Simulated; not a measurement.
# Cl8Pa2, r2SCAN: a self-consistent calculation at fixed positions

Program: an electronic-structure code (development build), plane waves with its own PAW datasets. The cell is a known structure type with other elements put in, then strained and with its atoms displaced. It was generated, and needn't be a real material.

## Input

Lengths are in Å, energies in eV and positions fractional. Keys for the starting density, mixing and convergence are left out.

```yaml
crystal:
  lattice:
    - [-4.278834, 4.128592, 3.693748]
    - [4.368432, -4.174192, 3.843677]
    - [4.478952, 4.374309, -3.744316]
  atoms:
    - { symbol: Cl, position: [0.39059, 0.782139, 0.56685] }
    - { symbol: Cl, position: [0.799906, 0.757865, 0.416638] }
    - { symbol: Cl, position: [0.761985, 0.793155, 0.932452] }
    - { symbol: Cl, position: [0.792907, 0.404578, 0.08398] }
    - { symbol: Cl, position: [0.697222, 0.225667, 0.435433] }
    - { symbol: Cl, position: [0.206729, 0.610763, 0.924177] }
    - { symbol: Cl, position: [0.258783, 0.220109, 0.014574] }
    - { symbol: Cl, position: [0.225717, 0.287788, 0.616076] }
    - { symbol: Pa, position: [0.067806, 0.842031, 0.252299] }
    - { symbol: Pa, position: [0.833286, 0.114071, 0.727468] }
kpoints:
  mp_grid: { grid: [3, 3, 3], shift: [0.5, 0.0, 0.0] }
magnetization:
  spin_polarized: false
scf:
  occupations: { method: gaussian, width: 0.0286 }
  lower_state_search: "off"
hamiltonian:
  pseudopotentials: { kind: paw }
  xc: r2scan
basis:
  ecutwfc: 500
```

## Result

- Free energy: -36001.7374 eV per cell, -3600.1737 eV per atom (its zero depends on the PAW datasets)
- Energy extrapolated to zero smearing: -36001.7372 eV per cell
- Valence electrons: 82
- k-points at the start of the run: 14
- Spin: not polarised

Electrons near each atom are the smooth valence density's integral over a sphere (radii in Å: Cl 1.28, Pa 1.40). The spheres may overlap, only waves up to 11 Å⁻¹ are summed, and the values aren't ionic charges.

| Atom | Electrons |
|---|---|
| Cl 1 | 6.27 |
| Cl 2 | 6.35 |
| Cl 3 | 6.32 |
| Cl 4 | 6.29 |
| Cl 5 | 6.25 |
| Cl 6 | 6.19 |
| Cl 7 | 6.22 |
| Cl 8 | 6.21 |
| Pa 9 | 9.66 |
| Pa 10 | 9.57 |

Long-wave Fourier components of the smooth valence density, as its integral over the cell times exp(-iG·r), in electrons:

| h k l | d, Å | Re | Im |
|---|---|---|---|
| 0 0 1 | 6.272 | -0.11 | 2.71 |
| 1 -1 0 | 5.988 | 2.60 | 2.64 |
| 0 1 0 | 5.802 | 6.29 | 2.04 |
| 0 1 -1 | 5.674 | -17.4 | -1.79 |
| 1 0 -1 | 5.669 | 4.47 | 0.97 |
| 1 0 0 | 5.602 | 12.5 | 5.46 |
| 1 -1 -1 | 4.419 | 25.0 | -4.07 |
| 1 -1 1 | 4.248 | -18.2 | -3.83 |
| 1 1 -1 | 3.768 | -4.82 | 2.68 |
| 0 1 1 | 3.554 | 0.22 | 1.36 |
| 1 0 -2 | 3.509 | -1.43 | -3.30 |
| 0 1 -2 | 3.465 | 2.51 | -1.73 |
| 1 -2 0 | 3.464 | 1.67 | -0.39 |
| 1 0 1 | 3.462 | 6.11 | -6.18 |

This state isn't known to be the ground state.
